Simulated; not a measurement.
# O4S2Lu4, LDA: a self-consistent calculation at fixed positions

Program: an electronic-structure code (development build), plane waves with its own PAW datasets. The cell is a known structure type with other elements put in, at an estimated volume. It was generated, and needn't be a real material.

## Input

Lengths are in Å, energies in eV and positions fractional. Keys for the starting density, mixing and convergence are left out.

```yaml
crystal:
  lattice:
    - [1.809259, 3.133725, 0.0]
    - [-1.809259, 3.133725, 0.0]
    - [0.0, 0.0, 12.870843]
  atoms:
    - { symbol: O, position: [0.3333, 0.3334, 0.0661] }
    - { symbol: O, position: [0.6666, 0.6667, 0.5661] }
    - { symbol: O, position: [0.3333, 0.3334, 0.4339] }
    - { symbol: O, position: [0.6667, 0.6667, 0.9339] }
    - { symbol: S, position: [0.0, 0.0, 0.25] }
    - { symbol: S, position: [0.0, 0.0, 0.75] }
    - { symbol: Lu, position: [0.3333, 0.3334, 0.89298] }
    - { symbol: Lu, position: [0.6666, 0.6667, 0.39298] }
    - { symbol: Lu, position: [0.3333, 0.3334, 0.60702] }
    - { symbol: Lu, position: [0.6667, 0.6667, 0.10702] }
kpoints:
  mp_grid: { grid: [6, 6, 2], shift: [0.0, 0.0, 0.0] }
magnetization:
  spin_polarized: false
scf:
  occupations: { method: fermi_dirac, width: 0.056 }
  lower_state_search: "off"
hamiltonian:
  pseudopotentials: { kind: paw }
  xc: lda
basis:
  ecutwfc: 420
```

## Result

- Free energy: -61954.6310 eV per cell, -6195.4631 eV per atom (its zero depends on the PAW datasets)
- Energy extrapolated to zero smearing: -61954.6310 eV per cell
- Valence electrons: 136
- k-points at the start of the run: 26
- Spin: not polarised

Electrons near each atom are the smooth valence density's integral over a sphere (radii in Å: O 0.95, S 1.32, Lu 1.40). The spheres may overlap, only waves up to 11 Å⁻¹ are summed, and the values aren't ionic charges.

| Atom | Electrons |
|---|---|
| O 1 | 5.78 |
| O 2 | 5.78 |
| O 3 | 5.78 |
| O 4 | 5.78 |
| S 5 | 5.47 |
| S 6 | 5.47 |
| Lu 7 | 23.22 |
| Lu 8 | 23.22 |
| Lu 9 | 23.22 |
| Lu 10 | 23.22 |

Long-wave Fourier components of the smooth valence density, as the integral over the cell of the density times exp(-iG·r), in electrons:

| h k l | d, Å | Re | Im |
|---|---|---|---|
| 0 0 2 | 6.435 | 25.2 | 0.00 |
| 0 0 4 | 3.218 | -60.1 | 0.00 |
| 0 1 0 | 3.134 | -39.0 | 0.01 |
| 1 0 0 | 3.134 | -39.0 | -0.01 |
| 1 1 0 | 3.134 | -39.0 | 0.01 |
| 0 1 1 | 3.045 | 31.1 | -0.01 |
| 0 1 -1 | 3.045 | -31.1 | 0.01 |
| 1 0 1 | 3.045 | 31.1 | 0.01 |
| 1 0 -1 | 3.045 | -31.1 | 0.00 |
| 1 1 1 | 3.045 | -31.1 | 0.01 |
| 1 1 -1 | 3.045 | 31.1 | 0.00 |
| 0 1 2 | 2.817 | -18.2 | 0.00 |
| 0 1 -2 | 2.817 | -18.2 | 0.00 |
| 1 0 2 | 2.817 | -18.2 | -0.01 |

This state isn't known to be the ground state.
